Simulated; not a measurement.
# F5BaPb, r2SCAN: a self-consistent calculation at fixed positions

Program: an electronic-structure code (development build), plane waves with its own PAW datasets. The cell is a crystal's, with a point defect. It was generated, and needn't be a real material.

## Input

Lengths are in Å, energies in eV and positions fractional. Keys for the starting density, mixing and convergence are left out.

```yaml
crystal:
  lattice:
    - [4.917234, -0.06851, -0.02236]
    - [-0.652799, 4.914052, 0.034409]
    - [-0.597593, -0.622572, 4.965143]
  atoms:
    - { symbol: F, position: [0.25211, 0.247734, 0.873249] }
    - { symbol: F, position: [0.851933, 0.277814, 0.266627] }
    - { symbol: F, position: [0.279217, 0.888453, 0.280862] }
    - { symbol: F, position: [0.74162, 0.143445, 0.741739] }
    - { symbol: F, position: [0.123049, 0.722856, 0.730655] }
    - { symbol: Ba, position: [0.496351, 0.494968, 0.483073] }
    - { symbol: Pb, position: [0.012329, 0.002817, 0.999713] }
kpoints:
  mp_grid: { grid: [4, 4, 4], shift: [0.0, 0.0, 0.0] }
magnetization:
  spin_polarized: false
scf:
  occupations: { method: fermi_dirac, width: 0.0909 }
  lower_state_search: "off"
hamiltonian:
  pseudopotentials: { kind: paw }
  xc: r2scan
basis:
  ecutwfc: 500
```

## Result

- Free energy: -21937.2417 eV per cell, -3133.8917 eV per atom (its zero depends on the PAW datasets)
- Energy extrapolated to zero smearing: -21937.1923 eV per cell
- Valence electrons: 59
- k-points at the start of the run: 36
- Spin: not polarised

Electrons near each atom are the smooth valence density's integral over a sphere (radii in Å: F 0.96, Ba 1.40, Pb 1.40). The spheres may overlap, only waves up to 11 Å⁻¹ are summed, and the values aren't ionic charges.

| Atom | Electrons |
|---|---|
| F 1 | 6.90 |
| F 2 | 6.74 |
| F 3 | 6.77 |
| F 4 | 6.77 |
| F 5 | 6.76 |
| Ba 6 | 7.32 |
| Pb 7 | 12.89 |

Long-wave Fourier components of the smooth valence density, as its integral over the cell times exp(-iG·r), in electrons:

| h k l | d, Å | Re | Im |
|---|---|---|---|
| 0 0 1 | 4.966 | 5.74 | 4.11 |
| 0 1 0 | 4.869 | 11.1 | -7.73 |
| 1 0 0 | 4.819 | 11.2 | -6.55 |
| 1 -1 0 | 3.736 | -0.41 | -1.91 |
| 1 0 -1 | 3.725 | 11.4 | -5.80 |
| 0 1 -1 | 3.706 | 11.7 | -4.56 |
| 0 1 1 | 3.286 | 12.3 | -4.82 |
| 1 0 1 | 3.242 | 12.6 | -1.92 |
| 1 1 0 | 3.181 | 20.2 | -1.00 |
| 1 -1 -1 | 3.008 | 10.9 | -3.61 |
| 1 -1 1 | 2.964 | 9.13 | 3.79 |
| 1 1 -1 | 2.912 | 15.2 | 3.38 |
| 1 1 1 | 2.494 | -16.0 | -3.13 |
| 0 0 2 | 2.483 | -10.7 | 6.53 |

This state isn't known to be the ground state.
